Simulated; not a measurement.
# CuC, a composed functional: a self-consistent calculation at fixed positions

Program: an electronic-structure code (development build), plane waves with its own PAW datasets. The cell is a known structure type with other elements put in, at an estimated volume. It was generated, and needn't be a real material.

## Input

Lengths are in Å, energies in eV and positions fractional. Keys for the starting density, mixing and convergence are left out.

```yaml
crystal:
  lattice:
    - [0.0, 2.093466, 2.093466]
    - [2.093466, 0.0, 2.093466]
    - [2.093466, 2.093466, 0.0]
  atoms:
    - { symbol: Cu, position: [0.0, 0.0, 0.0], spin: 1.0 }
    - { symbol: C, position: [0.5, 0.5, 0.5] }
kpoints:
  mp_grid: { grid: [5, 5, 5], shift: [0, 0, 0] }
magnetization:
  spin_polarized: true
scf:
  occupations: { method: fermi_dirac, width: 0.0355 }
hamiltonian:
  pseudopotentials: { kind: paw }
  xc: { exchange: pbe, correlation: pbe, exx: { coeff: 0.058 } }
basis:
  ecutwfc: 420
```

## Result

The hybrid ran on the mesh above. Its free energy and density were then corrected to a 7×7×7 mesh, by adding the change that a PBE run showed between the two meshes.

- Free energy: -6872.3024 eV per cell, -3436.1512 eV per atom (its zero depends on the PAW datasets)
- Valence electrons: 23
- k-points at the start of the run: 10
- Spin: collinear
- Total spin moment of the cell: about 0.0 μB

Electrons near each atom are the smooth valence density's integral over a sphere (radii in Å: Cu 1.40, C 1.06). The spheres may overlap, only waves up to 11 Å⁻¹ are summed, and the values aren't ionic charges. The spin moments are the program's own, from other spheres that don't overlap.

| Atom | Electrons | Spin moment, μB |
|---|---|---|
| Cu 1 | 19.20 | 0.00 |
| C 2 | 3.64 | 0.01 |

Long-wave Fourier components of the smooth valence density, as its integral over the cell times exp(-iG·r), in electrons:

| h k l | d, Å | Re | Im |
|---|---|---|---|
| 0 0 1 | 2.417 | 11.2 | 0.00 |
| 0 1 0 | 2.417 | 11.2 | 0.00 |
| 1 0 0 | 2.417 | 11.2 | 0.00 |
| 1 1 1 | 2.417 | 11.2 | 0.00 |
| 0 1 1 | 2.094 | 13.0 | 0.00 |
| 1 0 1 | 2.094 | 13.0 | 0.00 |
| 1 1 0 | 2.094 | 13.0 | 0.00 |
| 0 1 -1 | 1.480 | 8.82 | 0.00 |
| 1 0 -1 | 1.480 | 8.82 | 0.00 |
| 1 1 2 | 1.480 | 8.82 | 0.00 |
| 1 2 1 | 1.480 | 8.82 | 0.00 |
| 1 -1 0 | 1.480 | 8.82 | 0.00 |
| 2 1 1 | 1.480 | 8.82 | 0.00 |
| 0 1 2 | 1.262 | 6.61 | 0.00 |

This state isn't known to be the ground state.
